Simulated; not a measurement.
# Br2, PBE: a self-consistent calculation at fixed positions

Program: an electronic-structure code (development build), plane waves with its own PAW datasets. The system is an isolated atom, molecule or cluster in a periodic box.

## Input

Lengths are in Å, energies in eV and positions fractional. Keys for the starting density, mixing and convergence are left out.

```yaml
crystal:
  lattice:
    - [9.733687, 0.0, 0.0]
    - [0.0, 11.586474, 0.0]
    - [0.0, 0.0, 9.226749]
  atoms:
    - { symbol: Br, position: [0.407439, 0.32911, 0.708964] }
    - { symbol: Br, position: [0.412624, 0.088512, 0.701617] }
kpoints:
  mp_grid: { grid: [1, 1, 1], shift: [0.0, 0.0, 0.0] }
magnetization:
  spin_polarized: false
scf:
  occupations: { method: fermi_dirac }
  lower_state_search: "off"
hamiltonian:
  pseudopotentials: { kind: paw }
  xc: pbe
basis:
  ecutwfc: 420
```

## Result

- Free energy: -5565.2396 eV per cell, -2782.6198 eV per atom (its zero depends on the PAW datasets)
- Energy extrapolated to zero smearing: -5565.2088 eV per cell
- Valence electrons: 14
- k-points at the start of the run: 1
- Spin: not polarised

Electrons near each atom are the smooth valence density's integral over a sphere (radii in Å: Br 1.40). The spheres may overlap, only waves up to 11 Å⁻¹ are summed, and the values aren't ionic charges.

| Atom | Electrons |
|---|---|
| Br 1 | 5.74 |
| Br 2 | 5.74 |

Long-wave Fourier components of the smooth valence density, as its integral over the cell times exp(-iG·r), in electrons:

| h k l | d, Å | Re | Im |
|---|---|---|---|
| 0 1 0 | 11.586 | 2.47 | -9.34 |
| 1 0 0 | 9.734 | -10.8 | -6.82 |
| 0 0 1 | 9.227 | -3.50 | 12.1 |
| 1 1 0 | 7.453 | -6.56 | 6.07 |
| 1 -1 0 | 7.453 | 2.62 | -8.27 |
| 0 1 1 | 7.218 | 7.32 | 4.38 |
| 0 1 -1 | 7.218 | -8.89 | 0.20 |
| 1 0 1 | 6.696 | 8.60 | -7.61 |
| 1 0 -1 | 6.696 | -3.22 | 11.0 |
| 1 1 1 | 5.798 | -3.55 | -7.05 |
| 1 1 -1 | 5.798 | 7.04 | 4.25 |
| 1 -1 1 | 5.798 | 6.65 | 4.43 |
| 1 -1 -1 | 5.798 | -7.65 | -0.20 |
| 0 2 0 | 5.793 | -0.65 | -0.37 |

This state isn't known to be the ground state.
